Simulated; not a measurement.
# V2O2, r2SCAN: a self-consistent calculation at fixed positions

Program: an electronic-structure code (development build), plane waves with its own PAW datasets. The cell is a known structure type with other elements put in, at an estimated volume. It was generated, and needn't be a real material.

## Input

Lengths are in Å, energies in eV and positions fractional. Keys for the starting density, mixing and convergence are left out.

```yaml
crystal:
  lattice:
    - [4.29987325, 2.14993663, 2.14993663]
    - [2.14993663, 4.29987325, 2.14993663]
    - [2.14993663, 2.14993663, 4.29987325]
  atoms:
    - { symbol: V, position: [0.0, 0.0, 0.0], spin: 3.0 }
    - { symbol: V, position: [0.5, 0.5, 0.5], spin: -3.0 }
    - { symbol: O, position: [0.25, 0.25, 0.25] }
    - { symbol: O, position: [0.75, 0.75, 0.75] }
kpoints:
  mp_grid: { grid: [7, 7, 7], shift: [0.5, 0.5, 0.5] }
magnetization:
  spin_polarized: true
scf:
  occupations: { method: fermi_dirac }
hamiltonian:
  pseudopotentials: { kind: paw }
  xc: r2scan
basis:
  ecutwfc: 500
```

## Result

- Free energy: -6974.7508 eV per cell, -1743.6877 eV per atom (its zero depends on the PAW datasets)
- Energy extrapolated to zero smearing: -6974.7506 eV per cell
- Valence electrons: 38
- k-points at the start of the run: 44
- Spin: collinear
- Total spin moment of the cell: about 0.0 μB

Electrons near each atom are the smooth valence density's integral over a sphere (radii in Å: V 1.40, O 0.95). The spheres may overlap, only waves up to 11 Å⁻¹ are summed, and the values aren't ionic charges. The spin moments are the program's own, from other spheres that don't overlap.

| Atom | Electrons | Spin moment, μB |
|---|---|---|
| V 1 | 12.42 | 2.16 |
| V 2 | 12.42 | -2.16 |
| O 3 | 5.80 | 0.00 |
| O 4 | 5.80 | 0.00 |

Long-wave Fourier components of the smooth valence density, as its integral over the cell times exp(-iG·r), in electrons:

| h k l | d, Å | Re | Im |
|---|---|---|---|
| 2 2 2 | 2.482 | 6.77 | 0.00 |
| 0 1 1 | 2.482 | 6.75 | 0.00 |
| 1 0 1 | 2.482 | 6.75 | 0.00 |
| 1 1 0 | 2.482 | 6.75 | 0.00 |
| 1 1 2 | 2.150 | 19.3 | 0.00 |
| 1 2 1 | 2.150 | 19.3 | 0.00 |
| 2 1 1 | 2.150 | 19.3 | 0.00 |
| 3 2 3 | 1.520 | 11.6 | 0.00 |
| 3 3 2 | 1.520 | 11.6 | 0.00 |
| 2 3 3 | 1.520 | 11.6 | 0.00 |
| 0 1 -1 | 1.520 | 11.5 | 0.00 |
| 1 0 -1 | 1.520 | 11.5 | 0.00 |
| 1 -1 0 | 1.520 | 11.5 | 0.00 |
| 3 4 3 | 1.296 | 3.08 | 0.00 |

This state isn't known to be the ground state.
